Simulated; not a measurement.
# BaTiO3, r2SCAN with spin-orbit coupling: a self-consistent calculation at fixed positions

Program: an electronic-structure code (development build), plane waves with its own PAW datasets. The cell matches entry 1507757 of the Crystallography Open Database, at 1.028 times its volume per atom.

## Input

Lengths are in Å, energies in eV and positions fractional. Keys for the starting density, mixing and convergence are left out.

```yaml
crystal:
  lattice:
    - [4.04417, 0.0, 0.0]
    - [0.0, 4.04417, 0.0]
    - [0.0, 0.0, 4.04417]
  atoms:
    - { symbol: Ba, position: [0.5, 0.5, 0.5] }
    - { symbol: Ti, position: [0.0, 0.0, 0.0], spin: 1, spin_axis: [0.0, 0.0, 1.0] }
    - { symbol: O, position: [0.5, 0.0, 0.0] }
    - { symbol: O, position: [0.0, 0.5, 0.0] }
    - { symbol: O, position: [0.0, 0.0, 0.5] }
kpoints:
  mp_grid: { grid: [5, 5, 5], shift: [0.5, 0.5, 0.5] }
magnetization:
  noncollinear: true
  spin_orbit: true
scf:
  occupations: { method: gaussian, width: 0.0615 }
hamiltonian:
  pseudopotentials: { kind: paw_fr }
  xc: r2scan
basis:
  ecutwfc: 500
```

## Result

- Free energy: -10169.4638 eV per cell, -2033.8928 eV per atom (its zero depends on the PAW datasets)
- Energy extrapolated to zero smearing: -10169.4638 eV per cell
- Valence electrons: 40
- k-points at the start of the run: 18
- Spin: spinor wavefunctions, with every site's spin moment under 0.01 μB

Electrons near each atom are the smooth valence density's integral over a sphere (radii in Å: Ba 1.40, Ti 1.40, O 0.95). The spheres may overlap, only waves up to 11 Å⁻¹ are summed, and the values aren't ionic charges.

| Atom | Electrons |
|---|---|
| Ba 1 | 7.41 |
| Ti 2 | 11.45 |
| O 3 | 5.72 |
| O 4 | 5.72 |
| O 5 | 5.72 |

Long-wave Fourier components of the smooth valence density, as its integral over the cell times exp(-iG·r), in electrons:

| h k l | d, Å | Re | Im |
|---|---|---|---|
| 0 0 1 | 4.044 | 8.52 | 0.00 |
| 0 1 0 | 4.044 | 8.52 | 0.00 |
| 1 0 0 | 4.044 | 8.52 | 0.00 |
| 0 1 1 | 2.860 | 5.55 | 0.00 |
| 0 1 -1 | 2.860 | 5.55 | 0.00 |
| 1 0 1 | 2.860 | 5.55 | 0.00 |
| 1 0 -1 | 2.860 | 5.55 | 0.00 |
| 1 1 0 | 2.860 | 5.55 | 0.00 |
| 1 -1 0 | 2.860 | 5.55 | 0.00 |
| 1 1 1 | 2.335 | -7.23 | 0.00 |
| 1 1 -1 | 2.335 | -7.23 | 0.00 |
| 1 -1 1 | 2.335 | -7.23 | 0.00 |
| 1 -1 -1 | 2.335 | -7.23 | 0.00 |
| 0 0 2 | 2.022 | 15.1 | 0.00 |

This state isn't known to be the ground state.
